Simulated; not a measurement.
# LaO6N3, PBE: a self-consistent calculation at fixed positions

Program: an electronic-structure code (development build), plane waves with its own PAW datasets. The cell is strained, with displaced atoms. It was generated, and needn't be a real material.

## Input

Lengths are in Å, energies in eV and positions fractional. Keys for the starting density, mixing and convergence are left out.

```yaml
crystal:
  lattice:
    - [5.337049, 3.154495, 1.362209]
    - [-5.249714, 3.014117, 1.337745]
    - [-0.077903, -6.191553, 1.401511]
  atoms:
    - { symbol: La, position: [0.274237, 0.288564, 0.293758] }
    - { symbol: O, position: [0.549431, 0.144936, 0.146159] }
    - { symbol: O, position: [0.104742, 0.534366, 0.14176] }
    - { symbol: O, position: [0.143805, 0.135793, 0.550254] }
    - { symbol: O, position: [0.614591, 0.877089, 0.858226] }
    - { symbol: O, position: [0.863962, 0.612257, 0.874369] }
    - { symbol: O, position: [0.861446, 0.846433, 0.603652] }
    - { symbol: "N", position: [0.416343, 0.867991, 0.864277] }
    - { symbol: "N", position: [0.875936, 0.437831, 0.881172] }
    - { symbol: "N", position: [0.848562, 0.868592, 0.405608] }
kpoints:
  mp_grid: { grid: [5, 5, 5], shift: [0.5, 0.5, 0.0] }
magnetization:
  spin_polarized: false
scf:
  occupations: { method: fermi_dirac }
  lower_state_search: "off"
hamiltonian:
  pseudopotentials: { kind: paw }
  xc: pbe
basis:
  ecutwfc: 420
```

## Result

- Free energy: -10800.0679 eV per cell, -1080.0068 eV per atom (its zero depends on the PAW datasets)
- Energy extrapolated to zero smearing: -10800.0649 eV per cell
- Valence electrons: 62
- k-points at the start of the run: 63
- Spin: not polarised

Electrons near each atom are the smooth valence density's integral over a sphere (radii in Å: La 1.40, O 0.95, N 1.02). The spheres may overlap, only waves up to 11 Å⁻¹ are summed, and the values aren't ionic charges.

| Atom | Electrons |
|---|---|
| La 1 | 8.13 |
| O 2 | 5.82 |
| O 3 | 6.04 |
| O 4 | 5.88 |
| O 5 | 6.00 |
| O 6 | 6.29 |
| O 7 | 5.91 |
| N 8 | 5.77 |
| N 9 | 6.63 |
| N 10 | 5.71 |

Long-wave Fourier components of the smooth valence density, as its integral over the cell times exp(-iG·r), in electrons:

| h k l | d, Å | Re | Im |
|---|---|---|---|
| 1 0 -1 | 5.401 | 5.37 | 2.42 |
| 1 -1 0 | 5.292 | 4.53 | -0.65 |
| 0 1 -1 | 5.278 | 5.31 | -0.61 |
| 0 0 1 | 3.767 | 4.43 | 2.00 |
| 1 0 0 | 3.751 | 5.55 | 3.61 |
| 0 1 0 | 3.725 | 4.16 | 2.77 |
| 2 -1 -1 | 3.099 | -10.3 | -4.83 |
| 1 1 -2 | 3.091 | -8.10 | 3.02 |
| 1 -1 -1 | 3.078 | -20.4 | -0.30 |
| 1 -1 1 | 3.059 | -19.7 | -1.25 |
| 1 1 -1 | 3.055 | -19.1 | -1.20 |
| 1 -2 1 | 3.030 | -9.94 | 3.84 |
| 2 0 -2 | 2.700 | 13.2 | 4.34 |
| 1 0 -2 | 2.687 | 11.8 | 4.51 |

This state isn't known to be the ground state.
